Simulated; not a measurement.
# ErIn, revPBE: a self-consistent calculation at fixed positions

Program: an electronic-structure code (development build), plane waves with its own PAW datasets. The cell is a known structure type with other elements put in, then strained and with its atoms displaced. It was generated, and needn't be a real material.

## Input

Lengths are in Å, energies in eV and positions fractional. Keys for the starting density, mixing and convergence are left out.

```yaml
crystal:
  lattice:
    - [3.746301, -0.007792, -0.00034]
    - [-0.007792, 3.744504, 0.001213]
    - [-0.000323, 0.001153, 3.559366]
  atoms:
    - { symbol: Er, position: [0.975701, 0.965763, 0.999953] }
    - { symbol: In, position: [0.556868, 0.490132, 0.474495] }
kpoints:
  mp_grid: { grid: [5, 5, 5], shift: [0.0, 0.0, 0.0] }
magnetization:
  spin_polarized: false
scf:
  occupations: { method: fermi_dirac, width: 0.0348 }
  lower_state_search: "off"
hamiltonian:
  pseudopotentials: { kind: paw }
  xc: revpbe
basis:
  ecutwfc: 420
```

## Result

- Free energy: -17698.5871 eV per cell, -8849.2935 eV per atom (its zero depends on the PAW datasets)
- Energy extrapolated to zero smearing: -17698.5272 eV per cell
- Valence electrons: 35
- k-points at the start of the run: 63
- Spin: not polarised

Electrons near each atom are the smooth valence density's integral over a sphere (radii in Å: Er 1.40, In 1.40). The spheres may overlap, only waves up to 11 Å⁻¹ are summed, and the values aren't ionic charges.

| Atom | Electrons |
|---|---|
| Er 1 | 20.09 |
| In 2 | 11.60 |

Long-wave Fourier components of the smooth valence density, as its integral over the cell times exp(-iG·r), in electrons:

| h k l | d, Å | Re | Im |
|---|---|---|---|
| 1 0 0 | 3.746 | 7.86 | 5.70 |
| 0 1 0 | 3.744 | 7.12 | 2.98 |
| 0 0 1 | 3.559 | 7.48 | -1.40 |
| 1 -1 0 | 2.654 | 19.4 | -3.56 |
| 1 1 0 | 2.643 | 18.8 | 2.85 |
| 0 1 1 | 2.581 | 19.1 | 4.23 |
| 1 0 -1 | 2.581 | 18.6 | -1.23 |
| 1 0 1 | 2.580 | 19.3 | 0.72 |
| 0 1 -1 | 2.579 | 19.2 | 2.15 |
| 1 -1 -1 | 2.128 | 6.81 | 2.10 |
| 1 -1 1 | 2.127 | 6.14 | 0.61 |
| 1 1 1 | 2.122 | 5.29 | 4.67 |
| 1 1 -1 | 2.122 | 5.77 | 6.21 |
| 2 0 0 | 1.873 | 12.3 | 0.08 |

This state isn't known to be the ground state.
